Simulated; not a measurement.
# O8Cd4Sn2, LDA: a self-consistent calculation at fixed positions

Program: an electronic-structure code (development build), plane waves with its own PAW datasets. The cell matches entry 1522049 of the Crystallography Open Database, at 1.026 times its volume per atom.

## Input

Lengths are in Å, energies in eV and positions fractional. Keys for the starting density, mixing and convergence are left out.

```yaml
crystal:
  lattice:
    - [5.59438929, 0.0, 0.0]
    - [0.0, 9.97427358, 0.0]
    - [0.0, 0.0, 3.22085918]
  atoms:
    - { symbol: O, position: [0.37, 0.31, 0.0] }
    - { symbol: O, position: [0.63, 0.69, 0.0] }
    - { symbol: O, position: [0.87, 0.19, 0.0] }
    - { symbol: O, position: [0.13, 0.81, 0.0] }
    - { symbol: Cd, position: [0.058, 0.32, 0.5] }
    - { symbol: Cd, position: [0.942, 0.68, 0.5] }
    - { symbol: Cd, position: [0.558, 0.18, 0.5] }
    - { symbol: Cd, position: [0.442, 0.82, 0.5] }
    - { symbol: Sn, position: [0.0, 0.0, 0.0] }
    - { symbol: Sn, position: [0.5, 0.5, 0.0] }
    - { symbol: O, position: [0.21, 0.05, 0.5] }
    - { symbol: O, position: [0.79, 0.95, 0.5] }
    - { symbol: O, position: [0.71, 0.45, 0.5] }
    - { symbol: O, position: [0.29, 0.55, 0.5] }
kpoints:
  mp_grid: { grid: [3, 2, 6], shift: [0.0, 0.5, 0.0] }
magnetization:
  spin_polarized: false
scf:
  occupations: { method: fermi_dirac }
  lower_state_search: "off"
hamiltonian:
  pseudopotentials: { kind: paw }
  xc: lda
basis:
  ecutwfc: 420
```

## Result

- Free energy: -48670.9900 eV per cell, -3476.4993 eV per atom (its zero depends on the PAW datasets)
- Energy extrapolated to zero smearing: -48670.9885 eV per cell
- Valence electrons: 156
- k-points at the start of the run: 8
- Spin: not polarised

Electrons near each atom are the smooth valence density's integral over a sphere (radii in Å: O 0.95, Cd 1.40, Sn 1.40). The spheres may overlap, only waves up to 11 Å⁻¹ are summed, and the values aren't ionic charges.

| Atom | Electrons |
|---|---|
| O 1 | 5.63 |
| O 2 | 5.63 |
| O 3 | 5.63 |
| O 4 | 5.63 |
| Cd 5 | 18.66 |
| Cd 6 | 18.66 |
| Cd 7 | 18.66 |
| Cd 8 | 18.66 |
| Sn 9 | 12.92 |
| Sn 10 | 12.92 |
| O 11 | 5.67 |
| O 12 | 5.67 |
| O 13 | 5.67 |
| O 14 | 5.67 |

Long-wave Fourier components of the smooth valence density, as its integral over the cell times exp(-iG·r), in electrons:

| h k l | d, Å | Re | Im |
|---|---|---|---|
| 0 2 0 | 4.987 | -19.6 | 0.00 |
| 1 1 0 | 4.879 | 5.67 | 0.00 |
| 1 -1 0 | 4.879 | 5.67 | 0.00 |
| 1 2 0 | 3.723 | 15.3 | 0.00 |
| 1 -2 0 | 3.723 | -15.3 | 0.00 |
| 0 0 1 | 3.221 | -39.3 | 0.00 |
| 1 3 0 | 2.858 | 54.3 | 0.00 |
| 1 -3 0 | 2.858 | 54.3 | 0.00 |
| 2 0 0 | 2.797 | 37.3 | 0.00 |
| 0 2 1 | 2.706 | 20.9 | 0.00 |
| 0 2 -1 | 2.706 | 20.9 | 0.00 |
| 2 1 0 | 2.693 | -17.1 | 0.00 |
| 2 -1 0 | 2.693 | 17.1 | 0.00 |
| 1 1 1 | 2.688 | 34.8 | 0.00 |

This state isn't known to be the ground state.
